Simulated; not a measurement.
# Sb2Na2S4Se2Mo, a composed functional: a self-consistent calculation at fixed positions

Program: an electronic-structure code (development build), plane waves with its own PAW datasets. The cell is a stack of two films. It was generated, and needn't be a real material.

## Input

Lengths are in Å, energies in eV and positions fractional. Keys for the starting density, mixing and convergence are left out.

```yaml
crystal:
  lattice:
    - [3.637779, -0.010283, 0.013525]
    - [1.799058, 6.958053, 0.022393]
    - [0.041167, 0.024671, 10.865627]
  atoms:
    - { symbol: Sb, position: [0.946712, 0.590719, 0.31839] }
    - { symbol: Sb, position: [0.479101, 0.477343, 0.612825] }
    - { symbol: Na, position: [0.678468, 0.075814, 0.125797] }
    - { symbol: Na, position: [0.229349, 0.0188, 0.439671] }
    - { symbol: S, position: [0.975846, 0.400306, 0.021291] }
    - { symbol: S, position: [0.529211, 0.311067, 0.373215] }
    - { symbol: S, position: [0.230583, 0.806559, 0.226432] }
    - { symbol: S, position: [0.810159, 0.721431, 0.579428] }
    - { symbol: Se, position: [0.774491, 0.882357, 0.860982] }
    - { symbol: Mo, position: [0.297899, 0.710603, 0.772137] }
    - { symbol: Se, position: [0.954981, 0.398668, 0.803756] }
kpoints:
  mp_grid: { grid: [5, 3, 2], shift: [0.5, 0.0, 0.5] }
magnetization:
  spin_polarized: false
scf:
  occupations: { method: fermi_dirac, width: 0.0191 }
  lower_state_search: "off"
hamiltonian:
  pseudopotentials: { kind: paw }
  xc: { exchange: r2scan, correlation: pbesol }
basis:
  ecutwfc: 500
```

## Result

- Free energy: -35575.1320 eV per cell, -3234.1029 eV per atom (its zero depends on the PAW datasets)
- Energy extrapolated to zero smearing: -35575.1267 eV per cell
- Valence electrons: 118
- k-points at the start of the run: 15
- Spin: not polarised

Electrons near each atom are the smooth valence density's integral over a sphere (radii in Å: Sb 1.40, Na 1.40, S 1.32, Se 1.40, Mo 1.40). The spheres may overlap, only waves up to 11 Å⁻¹ are summed, and the values aren't ionic charges.

| Atom | Electrons |
|---|---|
| Sb 1 | 13.01 |
| Sb 2 | 13.38 |
| Na 3 | 8.21 |
| Na 4 | 8.25 |
| S 5 | 5.13 |
| S 6 | 5.34 |
| S 7 | 5.47 |
| S 8 | 5.46 |
| Se 9 | 15.32 |
| Mo 10 | 12.88 |
| Se 11 | 15.05 |

Long-wave Fourier components of the smooth valence density, as its integral over the cell times exp(-iG·r), in electrons:

| h k l | d, Å | Re | Im |
|---|---|---|---|
| 0 0 1 | 10.865 | -4.12 | 18.8 |
| 0 1 0 | 6.963 | -17.9 | 15.6 |
| 0 1 1 | 5.875 | 4.82 | -13.6 |
| 0 1 -1 | 5.850 | 20.1 | 10.9 |
| 0 0 2 | 5.433 | -22.3 | 18.5 |
| 0 1 2 | 4.293 | 5.75 | -9.36 |
| 0 1 -2 | 4.274 | 21.3 | -17.8 |
| 0 0 3 | 3.622 | -13.1 | -6.15 |
| 1 0 0 | 3.525 | 9.46 | 8.81 |
| 1 1 0 | 3.515 | -5.09 | 5.52 |
| 0 2 0 | 3.482 | 14.1 | 11.8 |
| 1 0 1 | 3.359 | 7.13 | 13.6 |
| 1 1 1 | 3.352 | -3.60 | 12.8 |
| 1 0 -1 | 3.346 | 11.4 | 16.0 |

This state isn't known to be the ground state.
